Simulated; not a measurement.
# NaOCN, PBE: a self-consistent calculation at fixed positions

Program: an electronic-structure code (development build), plane waves with its own PAW datasets. The cell matches entry 1010310 of the Crystallography Open Database, at 1.021 times its volume per atom.

## Input

Lengths are in Å, energies in eV and positions fractional. Keys for the starting density, mixing and convergence are left out.

```yaml
crystal:
  lattice:
    - [1.183261, -3.400724, 0.0]
    - [0.0, 1.906214, -3.054731]
    - [4.295264, 3.400724, 0.0]
  atoms:
    - { symbol: Na, position: [0.5, 0.5, 0.5] }
    - { symbol: O, position: [0.92, 0.08, 0.76] }
    - { symbol: C, position: [0.995, 0.005, 0.985] }
    - { symbol: "N", position: [0.075, 0.925, 0.225] }
kpoints:
  mp_grid: { grid: [6, 6, 4], shift: [0.0, 0.0, 0.5] }
magnetization:
  spin_polarized: false
scf:
  occupations: { method: fermi_dirac }
  lower_state_search: "off"
hamiltonian:
  pseudopotentials: { kind: paw }
  xc: pbe
basis:
  ecutwfc: 420
```

## Result

- Free energy: -2689.7540 eV per cell, -672.4385 eV per atom (its zero depends on the PAW datasets)
- Energy extrapolated to zero smearing: -2689.7540 eV per cell
- Valence electrons: 24
- k-points at the start of the run: 42
- Spin: not polarised

Electrons near each atom are the smooth valence density's integral over a sphere (radii in Å: Na 1.40, O 0.95, C 1.06, N 1.02). The spheres may overlap, only waves up to 11 Å⁻¹ are summed, and the values aren't ionic charges.

| Atom | Electrons |
|---|---|
| Na 1 | 8.29 |
| O 2 | 6.14 |
| C 3 | 5.84 |
| N 4 | 5.28 |

Long-wave Fourier components of the smooth valence density, as its integral over the cell times exp(-iG·r), in electrons:

| h k l | d, Å | Re | Im |
|---|---|---|---|
| 0 0 1 | 5.069 | -3.73 | 1.14 |
| 0 1 0 | 3.055 | 2.55 | -0.64 |
| 1 -1 -1 | 3.055 | 2.55 | -0.64 |
| 1 0 0 | 3.055 | 2.55 | 0.64 |
| 0 1 1 | 2.885 | 12.9 | 1.08 |
| 1 0 -1 | 2.885 | 12.9 | -1.08 |
| 1 -1 0 | 2.885 | 12.9 | 1.08 |
| 0 0 2 | 2.534 | 1.11 | -0.26 |
| 0 1 -1 | 2.411 | 5.14 | -0.97 |
| 1 -1 -2 | 2.411 | 5.14 | -0.97 |
| 1 0 1 | 2.411 | 5.14 | 0.97 |
| 1 -1 1 | 2.177 | -8.76 | 0.50 |
| 0 1 2 | 2.177 | -8.76 | 0.50 |
| 1 0 -2 | 2.177 | -8.76 | -0.50 |

This state isn't known to be the ground state.
